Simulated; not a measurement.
# I8Ti2Br, PBE: a self-consistent calculation at fixed positions

Program: an electronic-structure code (development build), plane waves with its own PAW datasets. The cell is a crystal's, with a point defect. It was generated, and needn't be a real material.

## Input

Lengths are in Å, energies in eV and positions fractional. Keys for the starting density, mixing and convergence are left out.

```yaml
crystal:
  lattice:
    - [6.593915, 4.13538, -0.015814]
    - [6.649246, -4.225951, -0.018161]
    - [0.095587, -0.002526, -7.090064]
  atoms:
    - { symbol: I, position: [0.269944, 0.974496, 0.605986] }
    - { symbol: I, position: [0.003398, 0.740554, 0.904428] }
    - { symbol: I, position: [0.754951, 0.986802, 0.394238] }
    - { symbol: I, position: [0.996488, 0.255953, 0.093889] }
    - { symbol: I, position: [0.488135, 0.259274, 0.940364] }
    - { symbol: I, position: [0.735912, 0.499336, 0.525338] }
    - { symbol: I, position: [0.508657, 0.743449, 0.090176] }
    - { symbol: I, position: [0.264211, 0.508061, 0.424195] }
    - { symbol: Ti, position: [0.324068, 0.681754, 0.728632] }
    - { symbol: Ti, position: [0.648545, 0.341671, 0.254241] }
    - { symbol: Br, position: [0.620355, 0.903444, 0.819118] }
kpoints:
  mp_grid: { grid: [3, 3, 3], shift: [0.0, 0.0, 0.0] }
magnetization:
  spin_polarized: false
scf:
  occupations: { method: fermi_dirac }
  lower_state_search: "off"
hamiltonian:
  pseudopotentials: { kind: paw }
  xc: pbe
basis:
  ecutwfc: 420
```

## Result

- Free energy: -67888.6309 eV per cell, -6171.6937 eV per atom (its zero depends on the PAW datasets)
- Energy extrapolated to zero smearing: -67888.5351 eV per cell
- Valence electrons: 167
- k-points at the start of the run: 14
- Spin: not polarised

Electrons near each atom are the smooth valence density's integral over a sphere (radii in Å: I 1.40, Ti 1.40, Br 1.40). The spheres may overlap, only waves up to 11 Å⁻¹ are summed, and the values aren't ionic charges.

| Atom | Electrons |
|---|---|
| I 1 | 15.21 |
| I 2 | 15.10 |
| I 3 | 15.07 |
| I 4 | 15.08 |
| I 5 | 15.10 |
| I 6 | 15.13 |
| I 7 | 15.07 |
| I 8 | 15.10 |
| Ti 9 | 10.92 |
| Ti 10 | 10.74 |
| Br 11 | 6.19 |

Long-wave Fourier components of the smooth valence density, as its integral over the cell times exp(-iG·r), in electrons:

| h k l | d, Å | Re | Im |
|---|---|---|---|
| 0 1 0 | 7.113 | -8.57 | 8.47 |
| 0 0 1 | 7.090 | 0.52 | -1.82 |
| 1 0 0 | 7.027 | -19.3 | 2.95 |
| 1 1 0 | 6.620 | 17.3 | 1.05 |
| 0 1 1 | 5.044 | -18.4 | 4.58 |
| 1 0 1 | 5.011 | 23.8 | 0.22 |
| 0 1 -1 | 4.999 | 27.0 | -13.2 |
| 1 0 -1 | 4.971 | -21.6 | 0.91 |
| 1 1 1 | 4.878 | -9.47 | -1.78 |
| 1 1 -1 | 4.801 | -5.05 | 7.26 |
| 1 -1 0 | 4.180 | -9.21 | 3.49 |
| 1 2 0 | 3.925 | -13.8 | -1.68 |
| 2 1 0 | 3.882 | -5.61 | -3.95 |
| 1 -1 -1 | 3.602 | -25.7 | 6.82 |

This state isn't known to be the ground state.
